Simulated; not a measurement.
# InCs2Cl6Mg, a composed functional: a self-consistent calculation at fixed positions

Program: an electronic-structure code (development build), plane waves with its own PAW datasets. The cell is a known structure type with other elements put in, at an estimated volume. It was generated, and needn't be a real material.

## Input

Lengths are in Å, energies in eV and positions fractional. Keys for the starting density, mixing and convergence are left out.

```yaml
crystal:
  lattice:
    - [0.0, 5.211528, 5.211528]
    - [5.211528, 0.0, 5.211528]
    - [5.211528, 5.211528, 0.0]
  atoms:
    - { symbol: In, position: [0.5, 0.5, 0.5] }
    - { symbol: Cs, position: [0.25, 0.25, 0.25] }
    - { symbol: Cs, position: [0.75, 0.75, 0.75] }
    - { symbol: Cl, position: [0.73859, 0.26141, 0.26141] }
    - { symbol: Cl, position: [0.26141, 0.73859, 0.26141] }
    - { symbol: Cl, position: [0.26141, 0.73859, 0.73859] }
    - { symbol: Cl, position: [0.73859, 0.26141, 0.73859] }
    - { symbol: Cl, position: [0.26141, 0.26141, 0.73859] }
    - { symbol: Cl, position: [0.73859, 0.73859, 0.26141] }
    - { symbol: Mg, position: [0.0, 0.0, 0.0] }
kpoints:
  mp_grid: { grid: [2, 2, 2], shift: [0, 0, 0] }
magnetization:
  spin_polarized: false
scf:
  occupations: { method: fermi_dirac }
hamiltonian:
  pseudopotentials: { kind: paw }
  xc:
    exchange: pbe
    correlation: pbe
    exx: { coeff: 0.449, omega: 0.143 }
basis:
  ecutwfc: 420
```

## Result

The hybrid ran on the mesh above. Its free energy and density were then corrected to a 3×3×3 mesh, by adding the change that a PBE run showed between the two meshes.

- Free energy: -25388.9748 eV per cell, -2538.8975 eV per atom (its zero depends on the PAW datasets)
- Valence electrons: 83
- k-points at the start of the run: 3
- Spin: not polarised

Electrons near each atom are the smooth valence density's integral over a sphere (radii in Å: In 1.40, Cs 1.40, Cl 1.28, Mg 1.40). The spheres may overlap, only waves up to 11 Å⁻¹ are summed, and the values aren't ionic charges.

| Atom | Electrons |
|---|---|
| In 1 | 11.56 |
| Cs 2 | 6.69 |
| Cs 3 | 6.69 |
| Cl 4 | 6.29 |
| Cl 5 | 6.29 |
| Cl 6 | 6.29 |
| Cl 7 | 6.29 |
| Cl 8 | 6.29 |
| Cl 9 | 6.29 |
| Mg 10 | 8.66 |

Long-wave Fourier components of the smooth valence density, as its integral over the cell times exp(-iG·r), in electrons:

| h k l | d, Å | Re | Im |
|---|---|---|---|
| 0 0 1 | 6.018 | -4.77 | 0.00 |
| 0 1 0 | 6.018 | -4.77 | 0.00 |
| 1 0 0 | 6.018 | -4.77 | 0.00 |
| 1 1 1 | 6.018 | -4.77 | 0.00 |
| 0 1 1 | 5.212 | 18.3 | 0.00 |
| 1 0 1 | 5.212 | 18.3 | 0.00 |
| 1 1 0 | 5.212 | 18.3 | 0.00 |
| 1 2 1 | 3.685 | 15.8 | 0.00 |
| 2 1 1 | 3.685 | 15.8 | 0.00 |
| 0 1 -1 | 3.685 | 15.8 | 0.00 |
| 1 0 -1 | 3.685 | 15.8 | 0.00 |
| 1 1 2 | 3.685 | 15.8 | 0.00 |
| 1 -1 0 | 3.685 | 15.8 | 0.00 |
| 0 1 2 | 3.143 | -0.14 | 0.00 |

This state isn't known to be the ground state.
